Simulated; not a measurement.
# KHF2, r2SCAN: a self-consistent calculation at fixed positions

Program: an electronic-structure code (development build), plane waves with its own PAW datasets. The cell is a known structure type with other elements put in, then strained and with its atoms displaced. It was generated, and needn't be a real material.

## Input

Lengths are in Å, energies in eV and positions fractional. Keys for the starting density, mixing and convergence are left out.

```yaml
crystal:
  lattice:
    - [1.312027, -3.618155, 0.046176]
    - [0.013085, 2.095493, -3.377166]
    - [4.169186, 3.574906, -0.095937]
  atoms:
    - { symbol: K, position: [0.985488, 0.959789, 0.999353] }
    - { symbol: H, position: [0.518221, 0.458637, 0.539966] }
    - { symbol: F, position: [0.41068, 0.570213, 0.226154] }
    - { symbol: F, position: [0.602535, 0.461146, 0.745602] }
kpoints:
  mp_grid: { grid: [6, 5, 4], shift: [0.0, 0.5, 0.5] }
magnetization:
  spin_polarized: false
scf:
  occupations: { method: methfessel_paxton, width: 0.0146 }
  lower_state_search: "off"
hamiltonian:
  pseudopotentials: { kind: paw }
  xc: r2scan
basis:
  ecutwfc: 500
```

## Result

- Free energy: -3181.1781 eV per cell, -795.2945 eV per atom (its zero depends on the PAW datasets)
- Energy extrapolated to zero smearing: -3181.1781 eV per cell
- Valence electrons: 24
- k-points at the start of the run: 60
- Spin: not polarised

Electrons near each atom are the smooth valence density's integral over a sphere (radii in Å: K 1.40, H 0.66, F 0.96). The spheres may overlap, only waves up to 11 Å⁻¹ are summed, and the values aren't ionic charges.

| Atom | Electrons |
|---|---|
| K 1 | 7.91 |
| H 2 | 0.78 |
| F 3 | 6.72 |
| F 4 | 6.80 |

Long-wave Fourier components of the smooth valence density, as its integral over the cell times exp(-iG·r), in electrons:

| h k l | d, Å | Re | Im |
|---|---|---|---|
| 0 0 1 | 5.006 | 7.18 | 0.12 |
| 0 1 0 | 3.343 | -6.05 | 2.37 |
| 1 -1 -1 | 3.307 | -4.04 | -0.52 |
| 1 0 0 | 3.247 | -4.55 | 0.89 |
| 0 1 1 | 3.124 | 8.72 | 1.36 |
| 1 -1 0 | 3.091 | 12.2 | -0.54 |
| 1 0 -1 | 3.035 | 11.3 | -0.33 |
| 0 1 -1 | 2.529 | 0.61 | 1.89 |
| 1 -1 -2 | 2.516 | -2.17 | 0.15 |
| 0 0 2 | 2.503 | -5.21 | -1.85 |
| 1 0 1 | 2.493 | -1.56 | -0.01 |
| 0 1 2 | 2.264 | 12.1 | 1.77 |
| 1 -1 1 | 2.249 | 10.9 | 0.75 |
| 1 0 -2 | 2.224 | 11.0 | -1.59 |

This state isn't known to be the ground state.
